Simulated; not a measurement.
# CoAgRb2F6, PBE +U: a self-consistent calculation at fixed positions

Program: an electronic-structure code (development build), plane waves with its own PAW datasets. The cell is a known structure type with other elements put in, at an estimated volume. It was generated, and needn't be a real material.

## Input

Lengths are in Å, energies in eV and positions fractional. Keys for the starting density, mixing and convergence are left out.

```yaml
crystal:
  lattice:
    - [0.0, 4.21819136, 4.21819136]
    - [4.21819136, 0.0, 4.21819136]
    - [4.21819136, 4.21819136, 0.0]
  atoms:
    - { symbol: Co, position: [0.0, 0.0, 0.0], spin: 4.0 }
    - { symbol: Ag, position: [0.5, 0.5, 0.5] }
    - { symbol: Rb, position: [0.25, 0.25, 0.25] }
    - { symbol: Rb, position: [0.75, 0.75, 0.75] }
    - { symbol: F, position: [0.77618472, 0.22381528, 0.22381528] }
    - { symbol: F, position: [0.22381528, 0.77618472, 0.77618472] }
    - { symbol: F, position: [0.22381528, 0.77618472, 0.22381528] }
    - { symbol: F, position: [0.77618472, 0.22381528, 0.77618472] }
    - { symbol: F, position: [0.22381528, 0.22381528, 0.77618472] }
    - { symbol: F, position: [0.77618472, 0.77618472, 0.22381528] }
kpoints:
  mp_grid: { grid: [4, 4, 4], shift: [0.0, 0.0, 0.0] }
magnetization:
  spin_polarized: true
scf:
  occupations: { method: fermi_dirac }
hamiltonian:
  pseudopotentials: { kind: paw }
  xc: pbe
  hubbard:
    projectors: all-electron-ortho-atomic
    sites: [{ species: Co, l: d, u_eff: 5.88 }]
basis:
  ecutwfc: 420
```

## Result

- Free energy: -24103.5127 eV per cell, -2410.3513 eV per atom (its zero depends on the PAW datasets)
- Energy extrapolated to zero smearing: -24103.4929 eV per cell
- Valence electrons: 96
- k-points at the start of the run: 36 (the crystal's symmetry wasn't imposed)
- Spin: collinear
- Total spin moment of the cell: about 2.0 μB

Electrons near each atom are the smooth valence density's integral over a sphere (radii in Å: Co 1.39, Ag 1.40, Rb 1.40, F 0.96). The spheres may overlap, only waves up to 11 Å⁻¹ are summed, and the values aren't ionic charges. The spin moments are the program's own, from other spheres that don't overlap.

| Atom | Electrons | Spin moment, μB |
|---|---|---|
| Co 1 | 17.59 | 2.25 |
| Ag 2 | 17.84 | -0.28 |
| Rb 3 | 7.48 | 0.00 |
| Rb 4 | 7.48 | 0.00 |
| F 5 | 6.72 | -0.04 |
| F 6 | 6.72 | -0.04 |
| F 7 | 6.72 | -0.04 |
| F 8 | 6.72 | -0.04 |
| F 9 | 6.72 | -0.04 |
| F 10 | 6.72 | -0.04 |

Eigenvalues of the Hubbard occupation matrices (spin up; spin down):

- Co 1 3d: 0.88 0.89 1.00 1.00 1.00; 0.05 0.14 0.14 1.00 1.00

Long-wave Fourier components of the smooth valence density, as its integral over the cell times exp(-iG·r), in electrons:

| h k l | d, Å | Re | Im |
|---|---|---|---|
| 0 0 1 | 4.871 | 5.10 | 0.00 |
| 0 1 0 | 4.871 | 5.11 | 0.00 |
| 1 0 0 | 4.871 | 5.10 | 0.00 |
| 1 1 1 | 4.871 | 5.10 | 0.00 |
| 0 1 1 | 4.218 | 30.7 | 0.00 |
| 1 0 1 | 4.218 | 30.7 | 0.00 |
| 1 1 0 | 4.218 | 30.7 | 0.00 |
| 0 1 -1 | 2.983 | 23.4 | 0.00 |
| 1 0 -1 | 2.983 | 23.3 | 0.00 |
| 1 1 2 | 2.983 | 23.3 | 0.00 |
| 1 2 1 | 2.983 | 23.4 | 0.00 |
| 1 -1 0 | 2.983 | 23.4 | 0.00 |
| 2 1 1 | 2.983 | 23.3 | 0.00 |
| 1 1 -1 | 2.544 | -1.23 | 0.00 |

This state isn't known to be the ground state.
